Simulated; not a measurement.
# Rb, r2SCAN: a self-consistent calculation at fixed positions

Program: an electronic-structure code (development build), plane waves with its own PAW datasets. The system is an isolated atom, molecule or cluster in a periodic box.

## Input

Lengths are in Å, energies in eV and positions fractional. Keys for the starting density, mixing and convergence are left out.

```yaml
crystal:
  lattice:
    - [10.297532, 0.0, 0.0]
    - [0.0, 9.375717, 0.0]
    - [0.0, 0.0, 9.53245]
  atoms:
    - { symbol: Rb, position: [0.247217, 0.64529, 0.941784] }
kpoints:
  mp_grid: { grid: [1, 1, 1], shift: [0.0, 0.0, 0.0] }
magnetization:
  spin_polarized: false
scf:
  occupations: { method: fermi_dirac }
  lower_state_search: "off"
hamiltonian:
  pseudopotentials: { kind: paw }
  xc: r2scan
basis:
  ecutwfc: 500
```

## Result

- Free energy: -3277.3007 eV per cell, -3277.3007 eV per atom (its zero depends on the PAW datasets)
- Energy extrapolated to zero smearing: -3277.2314 eV per cell
- Valence electrons: 9
- k-points at the start of the run: 1
- Spin: not polarised

Electrons near each atom are the smooth valence density's integral over a sphere (radii in Å: Rb 1.40). The spheres may overlap, only waves up to 11 Å⁻¹ are summed, and the values aren't ionic charges.

| Atom | Electrons |
|---|---|
| Rb 1 | 7.42 |

Long-wave Fourier components of the smooth valence density, as its integral over the cell times exp(-iG·r), in electrons:

| h k l | d, Å | Re | Im |
|---|---|---|---|
| 1 0 0 | 10.297 | 0.14 | -8.06 |
| 0 0 1 | 9.533 | 7.38 | 2.83 |
| 0 1 0 | 9.376 | -4.81 | 6.22 |
| 1 0 1 | 6.995 | 2.73 | -6.77 |
| 1 0 -1 | 6.995 | -2.49 | -6.86 |
| 1 1 0 | 6.933 | 5.68 | 4.55 |
| 1 -1 0 | 6.933 | -5.83 | 4.35 |
| 0 1 1 | 6.684 | -6.12 | 3.73 |
| 0 1 -1 | 6.684 | -2.06 | 6.87 |
| 1 1 1 | 5.607 | 3.39 | 5.79 |
| 1 1 -1 | 5.607 | 6.39 | 2.04 |
| 1 -1 1 | 5.607 | -6.46 | 1.82 |
| 1 -1 -1 | 5.607 | -3.59 | 5.67 |
| 2 0 0 | 5.149 | -6.49 | -0.23 |

This state isn't known to be the ground state.
